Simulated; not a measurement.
# Au2P2Se2, RPBE: a self-consistent calculation at fixed positions

Program: an electronic-structure code (development build), plane waves with its own PAW datasets. The cell is a known structure type with other elements put in, then strained and with its atoms displaced. It was generated, and needn't be a real material.

## Input

Lengths are in Å, energies in eV and positions fractional. Keys for the starting density, mixing and convergence are left out.

```yaml
crystal:
  lattice:
    - [2.979259, 3.673661, 0.003285]
    - [2.987433, -3.680314, -0.002602]
    - [-0.000679, -0.004765, -5.947072]
  atoms:
    - { symbol: Au, position: [0.010803, 0.986088, 0.991511] }
    - { symbol: Au, position: [0.012361, 0.015041, 0.494859] }
    - { symbol: P, position: [0.353145, 0.625109, 0.766425] }
    - { symbol: P, position: [0.625842, 0.371591, 0.243444] }
    - { symbol: Se, position: [0.786977, 0.202468, 0.739485] }
    - { symbol: Se, position: [0.199896, 0.789986, 0.244284] }
kpoints:
  mp_grid: { grid: [4, 4, 3], shift: [0.5, 0.0, 0.0] }
magnetization:
  spin_polarized: false
scf:
  occupations: { method: methfessel_paxton, width: 0.0606 }
  lower_state_search: "off"
hamiltonian:
  pseudopotentials: { kind: paw }
  xc: rpbe
basis:
  ecutwfc: 420
```

## Result

- Free energy: -38786.5919 eV per cell, -6464.4320 eV per atom (its zero depends on the PAW datasets)
- Energy extrapolated to zero smearing: -38786.5921 eV per cell
- Valence electrons: 80
- k-points at the start of the run: 24
- Spin: not polarised

Electrons near each atom are the smooth valence density's integral over a sphere (radii in Å: Au 1.40, P 1.39, Se 1.40). The spheres may overlap, only waves up to 11 Å⁻¹ are summed, and the values aren't ionic charges.

| Atom | Electrons |
|---|---|
| Au 1 | 18.43 |
| Au 2 | 18.46 |
| P 3 | 3.87 |
| P 4 | 3.85 |
| Se 5 | 15.73 |
| Se 6 | 15.99 |

Long-wave Fourier components of the smooth valence density, as its integral over the cell times exp(-iG·r), in electrons:

| h k l | d, Å | Re | Im |
|---|---|---|---|
| 0 0 1 | 5.947 | 0.10 | 0.32 |
| 0 1 0 | 4.638 | 33.2 | 0.02 |
| 1 0 0 | 4.628 | 33.5 | -2.18 |
| 1 -1 0 | 3.677 | 5.90 | -2.26 |
| 0 1 1 | 3.659 | 19.3 | 4.53 |
| 0 1 -1 | 3.656 | -20.1 | 2.93 |
| 1 0 -1 | 3.655 | 19.3 | -0.73 |
| 1 0 1 | 3.651 | -19.9 | -1.62 |
| 1 -1 -1 | 3.130 | 15.1 | -2.41 |
| 1 -1 1 | 3.125 | -14.9 | -2.72 |
| 1 1 0 | 2.983 | 47.9 | -0.10 |
| 0 0 2 | 2.974 | -1.38 | -0.02 |
| 1 1 -1 | 2.667 | 0.25 | 1.81 |
| 1 1 1 | 2.666 | -0.21 | 2.18 |

This state isn't known to be the ground state.
